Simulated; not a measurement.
# VF3K, r2SCAN: a self-consistent calculation at fixed positions

Program: an electronic-structure code (development build), plane waves with its own PAW datasets. The cell is disordered. It was generated, and needn't be a real material.

## Input

Lengths are in Å, energies in eV and positions fractional. Keys for the starting density, mixing and convergence are left out.

```yaml
crystal:
  lattice:
    - [3.905192, 0.769444, -0.135702]
    - [-0.457937, 4.282992, -0.071469]
    - [0.104222, 0.069283, 4.295779]
  atoms:
    - { symbol: V, position: [0.892424, 0.004287, 0.579636] }
    - { symbol: F, position: [0.841138, 0.514806, 0.818027] }
    - { symbol: F, position: [0.866254, 0.559515, 0.326672] }
    - { symbol: F, position: [0.551377, 0.62096, 0.562319] }
    - { symbol: K, position: [0.368654, 0.25997, 0.079553] }
kpoints:
  mp_grid: { grid: [5, 4, 4], shift: [0.5, 0.5, 0.0] }
magnetization:
  spin_polarized: false
scf:
  occupations: { method: fermi_dirac, width: 0.016 }
  lower_state_search: "off"
hamiltonian:
  pseudopotentials: { kind: paw }
  xc: r2scan
basis:
  ecutwfc: 500
```

## Result

- Free energy: -6879.8353 eV per cell, -1375.9671 eV per atom (its zero depends on the PAW datasets)
- Energy extrapolated to zero smearing: -6879.8320 eV per cell
- Valence electrons: 43
- k-points at the start of the run: 40
- Spin: not polarised

Electrons near each atom are the smooth valence density's integral over a sphere (radii in Å: V 1.40, F 0.96, K 1.40). The spheres may overlap, only waves up to 11 Å⁻¹ are summed, and the values aren't ionic charges.

| Atom | Electrons |
|---|---|
| V 1 | 11.55 |
| F 2 | 6.77 |
| F 3 | 6.77 |
| F 4 | 6.80 |
| K 5 | 7.94 |

Long-wave Fourier components of the smooth valence density, as its integral over the cell times exp(-iG·r), in electrons:

| h k l | d, Å | Re | Im |
|---|---|---|---|
| 0 0 1 | 4.298 | -9.08 | 4.18 |
| 0 1 0 | 4.291 | -7.04 | 0.52 |
| 1 0 0 | 3.967 | 4.99 | 13.1 |
| 1 1 0 | 3.050 | -2.60 | -2.83 |
| 0 1 -1 | 3.040 | -1.45 | -10.8 |
| 0 1 1 | 3.033 | -6.32 | -6.33 |
| 1 0 -1 | 2.925 | 1.21 | -11.1 |
| 1 0 1 | 2.905 | -9.38 | -6.87 |
| 1 -1 0 | 2.792 | 9.99 | -5.14 |
| 1 1 -1 | 2.496 | -11.5 | -4.04 |
| 1 1 1 | 2.479 | -6.37 | 8.22 |
| 1 -1 -1 | 2.345 | -1.68 | -9.68 |
| 1 -1 1 | 2.338 | -10.0 | -5.47 |
| 0 0 2 | 2.149 | 2.92 | -4.32 |

This state isn't known to be the ground state.
